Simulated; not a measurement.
# Se2, PBE: a self-consistent calculation at fixed positions

Program: an electronic-structure code (development build), plane waves with its own PAW datasets. The system is an isolated atom, molecule or cluster in a periodic box.

## Input

Lengths are in Å, energies in eV and positions fractional. Keys for the starting density, mixing and convergence are left out.

```yaml
crystal:
  lattice:
    - [11.572426, 0.0, 0.0]
    - [0.0, 11.868131, 0.0]
    - [0.0, 0.0, 10.89229]
  atoms:
    - { symbol: Se, position: [0.181016, 0.982525, 0.818639] }
    - { symbol: Se, position: [0.959749, 0.02477, 0.814097] }
kpoints:
  mp_grid: { grid: [1, 1, 1], shift: [0.0, 0.0, 0.0] }
magnetization:
  spin_polarized: false
scf:
  occupations: { method: methfessel_paxton, width: 0.2696 }
  lower_state_search: "off"
hamiltonian:
  pseudopotentials: { kind: paw }
  xc: pbe
basis:
  ecutwfc: 420
```

## Result

- Free energy: -10935.6051 eV per cell, -5467.8026 eV per atom (its zero depends on the PAW datasets)
- Energy extrapolated to zero smearing: -10935.5671 eV per cell
- Valence electrons: 32
- k-points at the start of the run: 1
- Spin: not polarised

Electrons near each atom are the smooth valence density's integral over a sphere (radii in Å: Se 1.40). The spheres may overlap, only waves up to 11 Å⁻¹ are summed, and the values aren't ionic charges.

| Atom | Electrons |
|---|---|
| Se 1 | 14.55 |
| Se 2 | 14.55 |

Long-wave Fourier components of the smooth valence density, as its integral over the cell times exp(-iG·r), in electrons:

| h k l | d, Å | Re | Im |
|---|---|---|---|
| 0 1 0 | 11.868 | 30.7 | -0.70 |
| 1 0 0 | 11.572 | 21.6 | -10.2 |
| 0 0 1 | 10.892 | 12.5 | 28.2 |
| 1 1 0 | 8.286 | 22.7 | -11.4 |
| 1 -1 0 | 8.286 | 18.7 | -8.32 |
| 0 1 1 | 8.025 | 12.6 | 26.9 |
| 0 1 -1 | 8.025 | 11.4 | -27.3 |
| 1 0 1 | 7.932 | 17.2 | 14.9 |
| 1 0 -1 | 7.932 | -0.59 | -23.3 |
| 1 1 1 | 6.595 | 18.8 | 15.5 |
| 1 1 -1 | 6.595 | -1.19 | -24.8 |
| 1 -1 1 | 6.595 | 14.4 | 13.0 |
| 1 -1 -1 | 6.595 | -0.05 | -20.0 |
| 0 2 0 | 5.934 | 27.3 | -1.25 |

This state isn't known to be the ground state.
